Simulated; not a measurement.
# Ga2H2Sr, PBE: a self-consistent calculation at fixed positions

Program: an electronic-structure code (development build), plane waves with its own PAW datasets. The cell is strained, with displaced atoms. It was generated, and needn't be a real material.

## Input

Lengths are in Å, energies in eV and positions fractional. Keys for the starting density, mixing and convergence are left out.

```yaml
crystal:
  lattice:
    - [2.212336, 3.836759, -0.003243]
    - [-2.242734, 3.85431, -0.00907]
    - [0.006232, -0.007604, 4.779927]
  atoms:
    - { symbol: Ga, position: [0.345743, 0.345745, 0.470287] }
    - { symbol: Ga, position: [0.667788, 0.6518, 0.553814] }
    - { symbol: H, position: [0.346235, 0.315377, 0.116263] }
    - { symbol: H, position: [0.666149, 0.647044, 0.887863] }
    - { symbol: Sr, position: [0.004158, 0.995597, 0.025465] }
kpoints:
  mp_grid: { grid: [5, 5, 4], shift: [0.0, 0.5, 0.0] }
magnetization:
  spin_polarized: false
scf:
  occupations: { method: fermi_dirac }
  lower_state_search: "off"
hamiltonian:
  pseudopotentials: { kind: paw }
  xc: pbe
basis:
  ecutwfc: 420
```

## Result

- Free energy: -11143.9503 eV per cell, -2228.7901 eV per atom (its zero depends on the PAW datasets)
- Energy extrapolated to zero smearing: -11143.9469 eV per cell
- Valence electrons: 38
- k-points at the start of the run: 51
- Spin: not polarised

Electrons near each atom are the smooth valence density's integral over a sphere (radii in Å: Ga 1.40, H 0.66, Sr 1.40). The spheres may overlap, only waves up to 11 Å⁻¹ are summed, and the values aren't ionic charges.

| Atom | Electrons |
|---|---|
| Ga 1 | 12.20 |
| Ga 2 | 12.27 |
| H 3 | 0.67 |
| H 4 | 0.69 |
| Sr 5 | 8.00 |

Long-wave Fourier components of the smooth valence density, as its integral over the cell times exp(-iG·r), in electrons:

| h k l | d, Å | Re | Im |
|---|---|---|---|
| 0 0 1 | 4.780 | -13.2 | 0.48 |
| 0 1 0 | 3.868 | -6.65 | -0.03 |
| 1 1 0 | 3.845 | -2.89 | 0.22 |
| 1 0 0 | 3.842 | -5.85 | 0.35 |
| 0 1 -1 | 3.013 | 18.7 | 2.04 |
| 0 1 1 | 3.001 | 9.39 | -1.18 |
| 1 1 -1 | 3.001 | 5.76 | 0.73 |
| 1 0 1 | 2.995 | 8.42 | -1.41 |
| 1 0 -1 | 2.994 | 18.0 | 1.04 |
| 1 1 1 | 2.991 | 16.0 | -1.94 |
| 0 0 2 | 2.390 | 16.9 | -3.12 |
| 1 2 0 | 2.230 | 18.6 | -0.10 |
| 1 -1 0 | 2.228 | 18.9 | -1.08 |
| 2 1 0 | 2.214 | 18.6 | -1.16 |

This state isn't known to be the ground state.
